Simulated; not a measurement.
# H4Te8, r2SCAN: a self-consistent calculation at fixed positions

Program: an electronic-structure code (development build), plane waves with its own PAW datasets. The cell is a known structure type with other elements put in, then strained and with its atoms displaced. It was generated, and needn't be a real material.

## Input

Lengths are in Å, energies in eV and positions fractional. Keys for the starting density, mixing and convergence are left out.

```yaml
crystal:
  lattice:
    - [5.866912, 0.128816, -0.250658]
    - [0.071688, 3.325465, 0.029718]
    - [-0.561408, 0.119605, 13.148198]
  atoms:
    - { symbol: H, position: [0.532511, 0.016583, 0.971187] }
    - { symbol: H, position: [0.446423, 0.452152, 0.495539] }
    - { symbol: H, position: [0.912457, 0.457014, 0.980968] }
    - { symbol: H, position: [0.077255, 0.027263, 0.475976] }
    - { symbol: Te, position: [0.301895, 0.557966, 0.072529] }
    - { symbol: Te, position: [0.66457, 0.014591, 0.59268] }
    - { symbol: Te, position: [0.317089, 0.969371, 0.335339] }
    - { symbol: Te, position: [0.636239, 0.48834, 0.838646] }
    - { symbol: Te, position: [0.857205, 0.516843, 0.397785] }
    - { symbol: Te, position: [0.160108, 0.990836, 0.901893] }
    - { symbol: Te, position: [0.792628, 0.988943, 0.143195] }
    - { symbol: Te, position: [0.227754, 0.483279, 0.627659] }
kpoints:
  mp_grid: { grid: [3, 5, 2], shift: [0.5, 0.5, 0.0] }
magnetization:
  spin_polarized: false
scf:
  occupations: { method: cold, width: 0.0456 }
  lower_state_search: "off"
hamiltonian:
  pseudopotentials: { kind: paw }
  xc: r2scan
basis:
  ecutwfc: 500
```

## Result

- Free energy: -56012.0734 eV per cell, -4667.6728 eV per atom (its zero depends on the PAW datasets)
- Energy extrapolated to zero smearing: -56012.0724 eV per cell
- Valence electrons: 132
- k-points at the start of the run: 16
- Spin: not polarised

Electrons near each atom are the smooth valence density's integral over a sphere (radii in Å: H 0.66, Te 1.40). The spheres may overlap, only waves up to 11 Å⁻¹ are summed, and the values aren't ionic charges.

| Atom | Electrons |
|---|---|
| H 1 | 0.51 |
| H 2 | 0.51 |
| H 3 | 0.51 |
| H 4 | 0.51 |
| Te 5 | 14.01 |
| Te 6 | 13.95 |
| Te 7 | 13.90 |
| Te 8 | 13.90 |
| Te 9 | 13.91 |
| Te 10 | 14.02 |
| Te 11 | 13.89 |
| Te 12 | 13.93 |

Long-wave Fourier components of the smooth valence density, as its integral over the cell times exp(-iG·r), in electrons:

| h k l | d, Å | Re | Im |
|---|---|---|---|
| 0 0 1 | 13.110 | 0.34 | 0.32 |
| 0 0 2 | 6.555 | 9.65 | 0.79 |
| 1 0 0 | 5.847 | -4.69 | -4.52 |
| 1 0 -1 | 5.519 | -1.20 | -1.29 |
| 1 0 1 | 5.177 | 1.31 | -15.0 |
| 1 0 -2 | 4.562 | 2.47 | -10.7 |
| 0 0 3 | 4.370 | 3.48 | 4.29 |
| 1 0 2 | 4.188 | 6.15 | 1.14 |
| 1 0 -3 | 3.654 | -7.31 | -25.4 |
| 1 0 3 | 3.365 | 7.49 | -31.4 |
| 0 1 0 | 3.323 | 0.61 | 4.59 |
| 0 0 4 | 3.277 | -53.7 | -15.3 |
| 0 1 1 | 3.237 | 8.14 | -7.25 |
| 0 1 -1 | 3.205 | -3.69 | 14.0 |

This state isn't known to be the ground state.
